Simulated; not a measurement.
# TaO4, PBE: a self-consistent calculation at fixed positions

Program: an electronic-structure code (development build), plane waves with its own PAW datasets. The system is an isolated atom, molecule or cluster in a periodic box.

## Input

Lengths are in Å, energies in eV and positions fractional. Keys for the starting density, mixing and convergence are left out.

```yaml
crystal:
  lattice:
    - [10.607927, 0.0, 0.0]
    - [0.0, 10.607927, 0.0]
    - [0.0, 0.0, 10.607927]
  atoms:
    - { symbol: Ta, position: [0.5, 0.5, 0.5] }
    - { symbol: O, position: [0.608476773, 0.608476773, 0.608476773] }
    - { symbol: O, position: [0.608476773, 0.391523227, 0.391523227] }
    - { symbol: O, position: [0.391523227, 0.608476773, 0.391523227] }
    - { symbol: O, position: [0.391523227, 0.391523227, 0.608476773] }
kpoints:
  mp_grid: { grid: [1, 1, 1], shift: [0.0, 0.0, 0.0] }
magnetization:
  spin_polarized: false
scf:
  occupations: { method: fermi_dirac }
  lower_state_search: "off"
hamiltonian:
  pseudopotentials: { kind: paw }
  xc: pbe
basis:
  ecutwfc: 420
```

## Result

- Free energy: -12194.1218 eV per cell, -2438.8244 eV per atom (its zero depends on the PAW datasets)
- Energy extrapolated to zero smearing: -12193.8855 eV per cell
- Valence electrons: 37
- k-points at the start of the run: 1
- Spin: not polarised

Electrons near each atom are the smooth valence density's integral over a sphere (radii in Å: Ta 1.40, O 0.95). The spheres may overlap, only waves up to 11 Å⁻¹ are summed, and the values aren't ionic charges.

| Atom | Electrons |
|---|---|
| Ta 1 | 11.41 |
| O 2 | 5.37 |
| O 3 | 5.37 |
| O 4 | 5.37 |
| O 5 | 5.37 |

Long-wave Fourier components of the smooth valence density, as its integral over the cell times exp(-iG·r), in electrons:

| h k l | d, Å | Re | Im |
|---|---|---|---|
| 0 0 1 | 10.608 | -30.1 | 0.00 |
| 0 1 0 | 10.608 | -30.1 | 0.00 |
| 1 0 0 | 10.608 | -30.1 | 0.00 |
| 0 1 1 | 7.501 | 24.9 | 0.00 |
| 0 1 -1 | 7.501 | 24.9 | 0.00 |
| 1 0 1 | 7.501 | 24.9 | 0.00 |
| 1 0 -1 | 7.501 | 24.9 | 0.00 |
| 1 1 0 | 7.501 | 24.9 | 0.00 |
| 1 -1 0 | 7.501 | 24.9 | 0.00 |
| 1 1 1 | 6.125 | -20.8 | -5.76 |
| 1 1 -1 | 6.125 | -20.8 | 5.76 |
| 1 -1 1 | 6.125 | -20.8 | 5.76 |
| 1 -1 -1 | 6.125 | -20.8 | -5.76 |
| 0 0 2 | 5.304 | 14.2 | 0.00 |

This state isn't known to be the ground state.
